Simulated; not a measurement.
# EuHg, r2SCAN +U with spin-orbit coupling: a self-consistent calculation at fixed positions

Program: an electronic-structure code (development build), plane waves with its own PAW datasets. The cell is a known structure type with other elements put in, at an estimated volume. It was generated, and needn't be a real material.

## Input

Lengths are in Å, energies in eV and positions fractional. Keys for the starting density, mixing and convergence are left out.

```yaml
crystal:
  lattice:
    - [3.97235, 0.0, 0.0]
    - [0.0, 3.97235, 0.0]
    - [0.0, 0.0, 3.97235]
  atoms:
    - { symbol: Eu, position: [0.5, 0.5, 0.5] }
    - { symbol: Hg, position: [0.0, 0.0, 0.0] }
kpoints:
  mp_grid: { grid: [5, 5, 5], shift: [0.5, 0.5, 0.5] }
magnetization:
  noncollinear: true
  spin_orbit: true
scf:
  occupations: { method: gaussian, width: 0.0411 }
hamiltonian:
  pseudopotentials: { kind: paw_fr }
  xc: r2scan
  hubbard:
    projectors: all-electron-ortho-atomic
    sites: [{ species: Eu, l: f, u_eff: 5.31 }]
basis:
  ecutwfc: 500
```

## Result

- Free energy: -22557.9089 eV per cell, -11278.9545 eV per atom (its zero depends on the PAW datasets)
- Energy extrapolated to zero smearing: -22557.9071 eV per cell
- Valence electrons: 37
- k-points at the start of the run: 63 (the crystal's symmetry wasn't imposed)
- Spin: spinor wavefunctions, with every site's spin moment under 0.01 μB

Electrons near each atom are the smooth valence density's integral over a sphere (radii in Å: Eu 1.40, Hg 1.40). The spheres may overlap, only waves up to 11 Å⁻¹ are summed, and the values aren't ionic charges.

| Atom | Electrons |
|---|---|
| Eu 1 | 14.46 |
| Hg 2 | 18.60 |

Eigenvalues of the Hubbard occupation matrices (spin and orbital together):

- Eu 1 4f: 0.00 0.00 0.00 0.00 0.01 0.01 0.10 0.10 1.00 1.00 1.00 1.00 1.00 1.00

Long-wave Fourier components of the smooth valence density, as its integral over the cell times exp(-iG·r), in electrons:

| h k l | d, Å | Re | Im |
|---|---|---|---|
| 0 0 1 | 3.972 | 3.53 | 0.00 |
| 0 1 0 | 3.972 | 3.53 | 0.00 |
| 1 0 0 | 3.972 | 3.53 | 0.00 |
| 0 1 1 | 2.809 | 20.6 | 0.00 |
| 0 1 -1 | 2.809 | 20.6 | 0.00 |
| 1 0 1 | 2.809 | 20.6 | 0.00 |
| 1 0 -1 | 2.809 | 20.6 | 0.00 |
| 1 1 0 | 2.809 | 20.6 | 0.00 |
| 1 -1 0 | 2.809 | 20.6 | 0.00 |
| 1 1 1 | 2.293 | 2.11 | 0.00 |
| 1 1 -1 | 2.293 | 2.10 | 0.00 |
| 1 -1 1 | 2.293 | 2.11 | 0.00 |
| 1 -1 -1 | 2.293 | 2.10 | 0.00 |
| 0 0 2 | 1.986 | 13.4 | 0.00 |

A later search on this cell and these settings reached a state 4093 meV per atom lower, so the state above isn't the ground state.
